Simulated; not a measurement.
# AlF4, BLYP: a self-consistent calculation at fixed positions

Program: an electronic-structure code (development build), plane waves with its own PAW datasets. The system is an isolated atom, molecule or cluster in a periodic box.

## Input

Lengths are in Å, energies in eV and positions fractional. Keys for the starting density, mixing and convergence are left out.

```yaml
crystal:
  lattice:
    - [13.07307, 0.0, 0.0]
    - [0.0, 13.07307, 0.0]
    - [0.0, 0.0, 13.07307]
  atoms:
    - { symbol: Al, position: [0.5, 0.5, 0.5] }
    - { symbol: F, position: [0.625375851, 0.5, 0.5] }
    - { symbol: F, position: [0.5, 0.625375851, 0.5] }
    - { symbol: F, position: [0.374624149, 0.5, 0.5] }
    - { symbol: F, position: [0.5, 0.374624149, 0.5] }
kpoints:
  mp_grid: { grid: [1, 1, 1], shift: [0.0, 0.0, 0.0] }
magnetization:
  spin_polarized: false
scf:
  occupations: { method: fermi_dirac }
  lower_state_search: "off"
hamiltonian:
  pseudopotentials: { kind: paw }
  xc: blyp
total_charge: 1
basis:
  ecutwfc: 420
```

## Result

- Free energy: -3772.7464 eV per cell, -754.5493 eV per atom (its zero depends on the PAW datasets)
- Energy extrapolated to zero smearing: -3772.6741 eV per cell
- Valence electrons: 30
- k-points at the start of the run: 1
- Spin: not polarised

Electrons near each atom are the smooth valence density's integral over a sphere (radii in Å: Al 1.40, F 0.96). The spheres may overlap, only waves up to 11 Å⁻¹ are summed, and the values aren't ionic charges.

| Atom | Electrons |
|---|---|
| Al 1 | 6.12 |
| F 2 | 6.55 |
| F 3 | 6.55 |
| F 4 | 6.55 |
| F 5 | 6.55 |

Long-wave Fourier components of the smooth valence density, as its integral over the cell times exp(-iG·r), in electrons:

| h k l | d, Å | Re | Im |
|---|---|---|---|
| 0 0 1 | 13.073 | -29.5 | 0.00 |
| 0 1 0 | 13.073 | -25.4 | 0.00 |
| 1 0 0 | 13.073 | -25.4 | 0.00 |
| 0 1 1 | 9.244 | 24.9 | 0.00 |
| 0 1 -1 | 9.244 | 24.9 | 0.00 |
| 1 0 1 | 9.244 | 24.9 | 0.00 |
| 1 0 -1 | 9.244 | 24.9 | 0.00 |
| 1 1 0 | 9.244 | 20.9 | 0.00 |
| 1 -1 0 | 9.244 | 20.9 | 0.00 |
| 1 1 1 | 7.548 | -20.5 | 0.00 |
| 1 1 -1 | 7.548 | -20.5 | 0.00 |
| 1 -1 1 | 7.548 | -20.5 | 0.00 |
| 1 -1 -1 | 7.548 | -20.5 | 0.00 |
| 0 0 2 | 6.537 | 28.0 | 0.00 |

This state isn't known to be the ground state.
